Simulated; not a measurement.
# Hf3Cd2Sb4, a composed functional: a self-consistent calculation at fixed positions

Program: an electronic-structure code (development build), plane waves with its own PAW datasets. The cell is a known structure type with other elements put in, then strained and with its atoms displaced. It was generated, and needn't be a real material.

## Input

Lengths are in Å, energies in eV and positions fractional. Keys for the starting density, mixing and convergence are left out.

```yaml
crystal:
  lattice:
    - [0.037379, 4.500188, 0.017282]
    - [8.247543, -2.181613, -0.114682]
    - [2.777367, -0.002948, -6.633199]
  atoms:
    - { symbol: Hf, position: [0.150255, 0.2778, 0.409933] }
    - { symbol: Hf, position: [0.882893, 0.724718, 0.575553] }
    - { symbol: Hf, position: [0.014666, 0.007006, 0.986302] }
    - { symbol: Cd, position: [0.344747, 0.660509, 0.980266] }
    - { symbol: Cd, position: [0.670553, 0.341466, 0.024306] }
    - { symbol: Sb, position: [0.200416, 0.417375, 0.805478] }
    - { symbol: Sb, position: [0.784223, 0.57603, 0.209862] }
    - { symbol: Sb, position: [0.496032, 0.992173, 0.690393] }
    - { symbol: Sb, position: [0.488437, 0.002212, 0.309829] }
kpoints:
  mp_grid: { grid: [4, 3, 3], shift: [0.0, 0.0, 0.5] }
magnetization:
  spin_polarized: false
scf:
  occupations: { method: gaussian, width: 0.0651 }
  lower_state_search: "off"
hamiltonian:
  pseudopotentials: { kind: paw }
  xc: { exchange: r2scan, correlation: pbe }
basis:
  ecutwfc: 500
```

## Result

- Free energy: -89719.5164 eV per cell, -9968.8352 eV per atom (its zero depends on the PAW datasets)
- Energy extrapolated to zero smearing: -89719.5083 eV per cell
- Valence electrons: 178
- k-points at the start of the run: 19
- Spin: not polarised

Electrons near each atom are the smooth valence density's integral over a sphere (radii in Å: Hf 1.40, Cd 1.40, Sb 1.40). The spheres may overlap, only waves up to 11 Å⁻¹ are summed, and the values aren't ionic charges.

| Atom | Electrons |
|---|---|
| Hf 1 | 23.58 |
| Hf 2 | 23.57 |
| Hf 3 | 23.62 |
| Cd 4 | 18.93 |
| Cd 5 | 18.95 |
| Sb 6 | 13.24 |
| Sb 7 | 13.23 |
| Sb 8 | 13.21 |
| Sb 9 | 13.20 |

Long-wave Fourier components of the smooth valence density, as its integral over the cell times exp(-iG·r), in electrons:

| h k l | d, Å | Re | Im |
|---|---|---|---|
| 0 1 0 | 7.583 | -0.71 | -0.89 |
| 0 0 1 | 6.597 | 16.8 | -0.72 |
| 0 1 1 | 6.395 | -21.3 | 0.54 |
| 1 0 0 | 4.335 | 14.8 | -4.87 |
| 1 -1 0 | 4.292 | 15.0 | -3.48 |
| 0 1 -1 | 4.215 | 9.52 | -5.47 |
| 0 2 1 | 4.059 | 27.6 | 1.16 |
| 1 -1 -1 | 3.814 | 3.51 | 4.71 |
| 1 0 1 | 3.814 | -1.51 | 3.23 |
| 0 2 0 | 3.792 | 1.96 | 0.23 |
| 0 1 2 | 3.593 | 31.6 | 3.94 |
| 1 0 -1 | 3.459 | -16.9 | -2.79 |
| 1 -1 1 | 3.415 | -14.1 | 2.46 |
| 1 1 1 | 3.399 | 54.2 | -3.96 |

This state isn't known to be the ground state.
